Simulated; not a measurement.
# C8S15, r2SCAN: a self-consistent calculation at fixed positions

Program: an electronic-structure code (development build), plane waves with its own PAW datasets. The cell is a crystal's, with a point defect. It was generated, and needn't be a real material.

## Input

Lengths are in Å, energies in eV and positions fractional. Keys for the starting density, mixing and convergence are left out.

```yaml
crystal:
  lattice:
    - [6.518348, 5.843769, -0.034915]
    - [6.622624, -5.963195, -0.109234]
    - [3.360223, 2.862218, -8.57066]
  atoms:
    - { symbol: C, position: [0.242281, 0.995302, 0.529554] }
    - { symbol: C, position: [0.281814, 0.476155, 0.48606] }
    - { symbol: C, position: [0.738879, 0.975197, 0.507138] }
    - { symbol: C, position: [0.767252, 0.503165, 0.49973] }
    - { symbol: C, position: [0.234739, 0.21881, 0.001294] }
    - { symbol: C, position: [0.254589, 0.715014, 0.980552] }
    - { symbol: C, position: [0.763398, 0.248236, 0.981994] }
    - { symbol: C, position: [0.757884, 0.732249, 0.997357] }
    - { symbol: S, position: [0.179744, 0.412457, 0.863164] }
    - { symbol: S, position: [0.193162, 0.89552, 0.858879] }
    - { symbol: S, position: [0.685554, 0.404889, 0.853178] }
    - { symbol: S, position: [0.4343, 0.333832, 0.374625] }
    - { symbol: S, position: [0.449737, 0.835856, 0.381477] }
    - { symbol: S, position: [0.964313, 0.358086, 0.366212] }
    - { symbol: S, position: [0.981231, 0.881635, 0.335685] }
    - { symbol: S, position: [0.323703, 0.11797, 0.121494] }
    - { symbol: S, position: [0.353084, 0.592492, 0.135208] }
    - { symbol: S, position: [0.799718, 0.076166, 0.146501] }
    - { symbol: S, position: [0.824052, 0.621368, 0.112661] }
    - { symbol: S, position: [0.040412, 0.168935, 0.612438] }
    - { symbol: S, position: [0.036263, 0.665869, 0.640342] }
    - { symbol: S, position: [0.55162, 0.148142, 0.610981] }
    - { symbol: S, position: [0.515571, 0.638723, 0.63947] }
kpoints:
  mp_grid: { grid: [3, 2, 2], shift: [0.5, 0.5, 0.5] }
magnetization:
  spin_polarized: false
scf:
  occupations: { method: methfessel_paxton, width: 0.2131 }
  lower_state_search: "off"
hamiltonian:
  pseudopotentials: { kind: paw }
  xc: r2scan
total_charge: -2
basis:
  ecutwfc: 500
```

## Result

- Free energy: -15545.9218 eV per cell, -675.9096 eV per atom (its zero depends on the PAW datasets)
- Energy extrapolated to zero smearing: -15545.9102 eV per cell
- Valence electrons: 124
- k-points at the start of the run: 6
- Spin: not polarised

Electrons near each atom are the smooth valence density's integral over a sphere (radii in Å: C 1.06, S 1.32). The spheres may overlap, only waves up to 11 Å⁻¹ are summed, and the values aren't ionic charges.

| Atom | Electrons |
|---|---|
| C 1 | 3.05 |
| C 2 | 3.28 |
| C 3 | 3.08 |
| C 4 | 3.08 |
| C 5 | 3.24 |
| C 6 | 3.04 |
| C 7 | 3.04 |
| C 8 | 3.38 |
| S 9 | 4.85 |
| S 10 | 4.92 |
| S 11 | 4.92 |
| S 12 | 5.28 |
| S 13 | 4.89 |
| S 14 | 4.98 |
| S 15 | 4.90 |
| S 16 | 5.18 |
| S 17 | 4.89 |
| S 18 | 4.85 |
| S 19 | 5.41 |
| S 20 | 4.92 |
| S 21 | 4.80 |
| S 22 | 4.96 |
| S 23 | 4.83 |

Long-wave Fourier components of the smooth valence density, as its integral over the cell times exp(-iG·r), in electrons:

| h k l | d, Å | Re | Im |
|---|---|---|---|
| 0 1 0 | 8.859 | -4.59 | -2.53 |
| 0 0 1 | 8.551 | -4.17 | -2.29 |
| 1 0 1 | 7.774 | 5.92 | 0.06 |
| 1 0 0 | 7.740 | 1.43 | -6.28 |
| 0 1 1 | 6.231 | -2.83 | -3.94 |
| 1 1 1 | 6.179 | 5.29 | 3.11 |
| 1 1 0 | 6.086 | 3.88 | -1.63 |
| 0 1 -1 | 6.077 | -4.41 | 5.41 |
| 1 -1 0 | 5.602 | 1.43 | -2.72 |
| 1 -1 1 | 5.557 | 5.58 | -8.63 |
| 1 0 2 | 4.781 | 2.80 | 2.98 |
| 1 0 -1 | 4.757 | -0.81 | -1.97 |
| 0 2 0 | 4.429 | -1.28 | -4.83 |
| 1 1 2 | 4.354 | -2.07 | 2.12 |

This state isn't known to be the ground state.
